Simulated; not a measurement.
# EuPd3B, r2SCAN: a self-consistent calculation at fixed positions

Program: an electronic-structure code (development build), plane waves with its own PAW datasets. The cell is strained, with displaced atoms. It was generated, and needn't be a real material.

## Input

Lengths are in Å, energies in eV and positions fractional. Keys for the starting density, mixing and convergence are left out.

```yaml
crystal:
  lattice:
    - [4.148603, -0.045404, 0.02579]
    - [-0.045404, 4.125903, -0.055861]
    - [0.02579, -0.055861, 4.197517]
  atoms:
    - { symbol: Eu, position: [0.005699, 0.971845, 0.001813] }
    - { symbol: Pd, position: [0.007285, 0.472365, 0.523733] }
    - { symbol: Pd, position: [0.48407, 0.022165, 0.472628] }
    - { symbol: Pd, position: [0.541032, 0.51479, 0.991349] }
    - { symbol: B, position: [0.513055, 0.489248, 0.521514] }
kpoints:
  mp_grid: { grid: [4, 5, 4], shift: [0.5, 0.5, 0.0] }
magnetization:
  spin_polarized: false
scf:
  occupations: { method: gaussian, width: 0.0249 }
hamiltonian:
  pseudopotentials: { kind: paw }
  xc: r2scan
basis:
  ecutwfc: 500
```

## Result

- Free energy: -29888.4056 eV per cell, -5977.6811 eV per atom (its zero depends on the PAW datasets)
- Energy extrapolated to zero smearing: -29888.4050 eV per cell
- Valence electrons: 74
- k-points at the start of the run: 40
- Spin: not polarised

Electrons near each atom are the smooth valence density's integral over a sphere (radii in Å: Eu 1.40, Pd 1.40, B 1.15). The spheres may overlap, only waves up to 11 Å⁻¹ are summed, and the values aren't ionic charges.

| Atom | Electrons |
|---|---|
| Eu 1 | 14.90 |
| Pd 2 | 17.74 |
| Pd 3 | 17.76 |
| Pd 4 | 17.74 |
| B 5 | 3.49 |

Long-wave Fourier components of the smooth valence density, as its integral over the cell times exp(-iG·r), in electrons:

| h k l | d, Å | Re | Im |
|---|---|---|---|
| 0 0 1 | 4.196 | -3.66 | 0.60 |
| 1 0 0 | 4.148 | -3.48 | 1.29 |
| 0 1 0 | 4.124 | -4.06 | -1.10 |
| 0 1 -1 | 2.981 | -0.86 | 11.1 |
| 1 0 1 | 2.968 | -0.78 | 6.96 |
| 1 -1 0 | 2.957 | -0.53 | -4.35 |
| 1 0 -1 | 2.932 | -0.18 | 1.38 |
| 0 1 1 | 2.903 | -0.92 | 1.79 |
| 1 1 0 | 2.893 | -1.49 | -3.61 |
| 1 -1 1 | 2.449 | 34.0 | -2.10 |
| 1 1 -1 | 2.394 | 33.4 | -2.11 |
| 1 -1 -1 | 2.386 | 34.3 | -3.55 |
| 1 1 1 | 2.370 | 33.9 | -0.60 |
| 0 0 2 | 2.098 | 29.8 | 0.90 |

This state isn't known to be the ground state.
